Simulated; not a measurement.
# Mg4Mo4N8, PBE: a self-consistent calculation at fixed positions

Program: an electronic-structure code (development build), plane waves with its own PAW datasets. The cell is a slab in vacuum. It was generated, and needn't be a real material.

## Input

Lengths are in Å, energies in eV and positions fractional. Keys for the starting density, mixing and convergence are left out.

```yaml
crystal:
  lattice:
    - [10.61449, 0.0, 0.0]
    - [1.274371, -4.700937, 0.0]
    - [0.0, 0.0, 15.376811]
  atoms:
    - { symbol: Mg, position: [0.000357, 0.960865, 0.010139] }
    - { symbol: Mg, position: [0.980503, 0.487447, 0.104052] }
    - { symbol: Mg, position: [0.482787, 0.724492, 0.05173] }
    - { symbol: Mg, position: [0.461535, 0.269983, 0.141119] }
    - { symbol: Mo, position: [0.733597, 0.270048, 0.076669] }
    - { symbol: Mo, position: [0.706179, 0.814405, 0.166638] }
    - { symbol: Mo, position: [0.237043, 0.17942, 0.030625] }
    - { symbol: Mo, position: [0.224269, 0.715779, 0.117999] }
    - { symbol: "N", position: [0.132525, 0.583049, 0.020066] }
    - { symbol: "N", position: [0.099348, 0.093144, 0.114953] }
    - { symbol: "N", position: [0.628711, 5.1e-05, 0.060998] }
    - { symbol: "N", position: [0.587171, 0.539328, 0.154213] }
    - { symbol: "N", position: [0.355252, 0.459566, 0.039167] }
    - { symbol: "N", position: [0.328376, 0.987309, 0.13167] }
    - { symbol: "N", position: [0.841958, 0.8926, 0.083105] }
    - { symbol: "N", position: [0.813682, 0.426082, 0.173899] }
kpoints:
  mp_grid: { grid: [2, 4, 1], shift: [0.0, 0.0, 0.0] }
magnetization:
  spin_polarized: false
scf:
  occupations: { method: fermi_dirac }
  lower_state_search: "off"
hamiltonian:
  pseudopotentials: { kind: paw }
  xc: pbe
basis:
  ecutwfc: 420
```

## Result

- Free energy: -30584.7147 eV per cell, -1911.5447 eV per atom (its zero depends on the PAW datasets)
- Energy extrapolated to zero smearing: -30584.5798 eV per cell
- Valence electrons: 136
- k-points at the start of the run: 6
- Spin: not polarised

Electrons near each atom are the smooth valence density's integral over a sphere (radii in Å: Mg 1.40, Mo 1.40, N 1.02). The spheres may overlap, only waves up to 11 Å⁻¹ are summed, and the values aren't ionic charges.

| Atom | Electrons |
|---|---|
| Mg 1 | 9.41 |
| Mg 2 | 9.46 |
| Mg 3 | 9.48 |
| Mg 4 | 9.47 |
| Mo 5 | 13.36 |
| Mo 6 | 13.23 |
| Mo 7 | 13.18 |
| Mo 8 | 13.39 |
| N 9 | 4.96 |
| N 10 | 4.94 |
| N 11 | 4.96 |
| N 12 | 4.86 |
| N 13 | 4.91 |
| N 14 | 4.99 |
| N 15 | 4.99 |
| N 16 | 4.89 |

Long-wave Fourier components of the smooth valence density, as its integral over the cell times exp(-iG·r), in electrons:

| h k l | d, Å | Re | Im |
|---|---|---|---|
| 0 0 1 | 15.377 | 106 | -68.8 |
| 1 0 0 | 10.245 | -2.50 | -2.47 |
| 1 0 1 | 8.526 | 8.44 | -1.13 |
| 1 0 -1 | 8.526 | -6.00 | -14.7 |
| 0 0 2 | 7.688 | 41.2 | -92.0 |
| 1 0 2 | 6.149 | 12.2 | -9.63 |
| 1 0 -2 | 6.149 | 4.35 | -23.5 |
| 0 0 3 | 5.126 | -10.3 | -66.8 |
| 2 0 0 | 5.122 | -14.6 | -7.27 |
| 2 0 1 | 4.860 | -12.0 | 5.48 |
| 2 0 -1 | 4.860 | -5.43 | -16.5 |
| 1 1 0 | 4.772 | 2.60 | 0.37 |
| 0 1 0 | 4.701 | 2.02 | 2.03 |
| 1 0 3 | 4.584 | 5.30 | -15.2 |

This state isn't known to be the ground state.
